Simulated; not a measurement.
# Pr4, PBE: a self-consistent calculation at fixed positions

Program: an electronic-structure code (development build), plane waves with its own PAW datasets. The cell is strained, with displaced atoms. It was generated, and needn't be a real material.

## Input

Lengths are in Å, energies in eV and positions fractional. Keys for the starting density, mixing and convergence are left out.

```yaml
crystal:
  lattice:
    - [-1.879185, 5.673127, 1.850211]
    - [1.904317, 1.854921, 5.68413]
    - [1.893829, 1.916425, -1.911715]
  atoms:
    - { symbol: Pr, position: [0.996728, 0.991962, 0.973208] }
    - { symbol: Pr, position: [0.524331, 0.489936, 0.00057] }
    - { symbol: Pr, position: [0.526588, 0.993969, 0.488214] }
    - { symbol: Pr, position: [0.998375, 0.496737, 0.486213] }
kpoints:
  mp_grid: { grid: [4, 4, 6], shift: [0.0, 0.0, 0.0] }
magnetization:
  spin_polarized: false
scf:
  occupations: { method: fermi_dirac }
  lower_state_search: "off"
hamiltonian:
  pseudopotentials: { kind: paw }
  xc: pbe
basis:
  ecutwfc: 420
```

## Result

- Free energy: -27736.2895 eV per cell, -6934.0724 eV per atom (its zero depends on the PAW datasets)
- Energy extrapolated to zero smearing: -27735.7034 eV per cell
- Valence electrons: 52
- k-points at the start of the run: 52
- Spin: not polarised

Electrons near each atom are the smooth valence density's integral over a sphere (radii in Å: Pr 1.40). The spheres may overlap, only waves up to 11 Å⁻¹ are summed, and the values aren't ionic charges.

| Atom | Electrons |
|---|---|
| Pr 1 | 10.66 |
| Pr 2 | 10.66 |
| Pr 3 | 10.66 |
| Pr 4 | 10.66 |

Long-wave Fourier components of the smooth valence density, as its integral over the cell times exp(-iG·r), in electrons:

| h k l | d, Å | Re | Im |
|---|---|---|---|
| 0 1 0 | 5.370 | 0.00 | 0.05 |
| 1 0 0 | 5.349 | 0.25 | 3.46 |
| 1 1 0 | 5.325 | 0.02 | 0.79 |
| 1 0 1 | 3.117 | -0.03 | 0.91 |
| 0 1 -1 | 3.115 | -0.04 | -1.25 |
| 0 0 1 | 3.103 | -0.04 | 0.02 |
| 1 -1 0 | 3.101 | -0.02 | -0.18 |
| 1 2 0 | 3.087 | -0.02 | 1.69 |
| 2 1 0 | 3.075 | -0.11 | 0.00 |
| 1 -1 1 | 2.706 | 18.6 | -0.63 |
| 1 1 1 | 2.685 | 18.4 | 0.96 |
| 0 2 0 | 2.685 | 18.5 | 1.60 |
| 1 1 -1 | 2.677 | 18.4 | -2.04 |
| 2 0 0 | 2.675 | 18.0 | -2.62 |

This state isn't known to be the ground state.
